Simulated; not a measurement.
# In2S2, a composed functional: a self-consistent calculation at fixed positions

Program: an electronic-structure code (development build), plane waves with its own PAW datasets. The cell is a known structure type with other elements put in, at an estimated volume. It was generated, and needn't be a real material.

## Input

Lengths are in Å, energies in eV and positions fractional. Keys for the starting density, mixing and convergence are left out.

```yaml
crystal:
  lattice:
    - [4.180099, 0.0, 0.0]
    - [-2.090049, 3.620076, 0.0]
    - [0.0, 0.0, 6.785862]
  atoms:
    - { symbol: In, position: [0.3333, 0.6667, 0.0] }
    - { symbol: In, position: [0.6666, 0.3333, 0.5] }
    - { symbol: S, position: [0.3333, 0.6667, 0.375] }
    - { symbol: S, position: [0.6666, 0.3333, 0.875] }
kpoints:
  mp_grid: { grid: [3, 3, 2], shift: [0, 0, 0] }
magnetization:
  spin_polarized: false
scf:
  occupations: { method: fermi_dirac, width: 0.1213 }
hamiltonian:
  pseudopotentials: { kind: paw }
  xc: { preset: r2scan0, exx: 0.273 }
basis:
  ecutwfc: 500
```

## Result

The hybrid ran on the mesh above. Its free energy and density were then corrected to a 5×5×3 mesh, by adding the change that an r2SCAN run showed between the two meshes.

- Free energy: -13034.8697 eV per cell, -3258.7174 eV per atom (its zero depends on the PAW datasets)
- Valence electrons: 38
- k-points at the start of the run: 8
- Spin: not polarised

Electrons near each atom are the smooth valence density's integral over a sphere (radii in Å: In 1.40, S 1.32). The spheres may overlap, only waves up to 11 Å⁻¹ are summed, and the values aren't ionic charges.

| Atom | Electrons |
|---|---|
| In 1 | 11.47 |
| In 2 | 11.47 |
| S 3 | 5.40 |
| S 4 | 5.40 |

Long-wave Fourier components of the smooth valence density, as the integral over the cell of the density times exp(-iG·r), in electrons:

| h k l | d, Å | Re | Im |
|---|---|---|---|
| 0 1 0 | 3.620 | -12.1 | 0.00 |
| 1 0 0 | 3.620 | -12.1 | 0.00 |
| 1 -1 0 | 3.620 | -12.1 | 0.00 |
| 0 0 2 | 3.393 | 16.6 | 6.41 |
| 0 1 1 | 3.194 | 3.57 | 10.2 |
| 0 1 -1 | 3.194 | -3.57 | 10.2 |
| 1 0 1 | 3.194 | -3.58 | -10.2 |
| 1 0 -1 | 3.194 | 3.59 | -10.1 |
| 1 -1 1 | 3.194 | 3.58 | 10.2 |
| 1 -1 -1 | 3.194 | -3.59 | 10.1 |
| 0 1 2 | 2.476 | -6.29 | -1.68 |
| 0 1 -2 | 2.476 | -6.29 | 1.68 |
| 1 0 2 | 2.476 | -6.31 | -1.73 |
| 1 0 -2 | 2.476 | -6.31 | 1.72 |

This state isn't known to be the ground state.
